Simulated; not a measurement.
# CuS2, r2SCAN: a self-consistent calculation at fixed positions

Program: an electronic-structure code (development build), plane waves with its own PAW datasets. The cell is a known structure type with other elements put in, at an estimated volume. It was generated, and needn't be a real material.

## Input

Lengths are in Å, energies in eV and positions fractional. Keys for the starting density, mixing and convergence are left out.

```yaml
crystal:
  lattice:
    - [1.74190535, 3.01706652, 0.0]
    - [-1.74190535, 3.01706652, 0.0]
    - [0.0, 0.0, 4.73596452]
  atoms:
    - { symbol: Cu, position: [0.0, 0.0, 0.0] }
    - { symbol: S, position: [0.3333, 0.3334, 0.25] }
    - { symbol: S, position: [0.6667, 0.6666, 0.75] }
kpoints:
  mp_grid: { grid: [6, 6, 4], shift: [0.0, 0.0, 0.0] }
magnetization:
  spin_polarized: false
scf:
  occupations: { method: fermi_dirac }
  lower_state_search: "off"
hamiltonian:
  pseudopotentials: { kind: paw }
  xc: r2scan
basis:
  ecutwfc: 500
```

## Result

- Free energy: -8442.4617 eV per cell, -2814.1539 eV per atom (its zero depends on the PAW datasets)
- Energy extrapolated to zero smearing: -8442.4253 eV per cell
- Valence electrons: 31
- k-points at the start of the run: 47
- Spin: not polarised

Electrons near each atom are the smooth valence density's integral over a sphere (radii in Å: Cu 1.40, S 1.32). The spheres may overlap, only waves up to 11 Å⁻¹ are summed, and the values aren't ionic charges.

| Atom | Electrons |
|---|---|
| Cu 1 | 18.96 |
| S 2 | 5.22 |
| S 3 | 5.22 |

Long-wave Fourier components of the smooth valence density, as the integral over the cell of the density times exp(-iG·r), in electrons:

| h k l | d, Å | Re | Im |
|---|---|---|---|
| 0 0 1 | 4.736 | 16.8 | 0.00 |
| 0 1 0 | 3.017 | 12.0 | 0.00 |
| 1 0 0 | 3.017 | 12.0 | 0.00 |
| 1 1 0 | 3.017 | 12.0 | 0.00 |
| 0 1 1 | 2.545 | 10.2 | 0.00 |
| 0 1 -1 | 2.545 | 16.4 | 0.00 |
| 1 0 1 | 2.545 | 10.2 | 0.00 |
| 1 0 -1 | 2.545 | 16.5 | 0.00 |
| 1 1 1 | 2.545 | 16.5 | 0.00 |
| 1 1 -1 | 2.545 | 10.2 | 0.00 |
| 0 0 2 | 2.368 | 9.78 | 0.00 |
| 0 1 2 | 1.863 | 11.2 | 0.00 |
| 0 1 -2 | 1.863 | 11.3 | 0.00 |
| 1 0 2 | 1.863 | 11.2 | 0.00 |

This state isn't known to be the ground state.
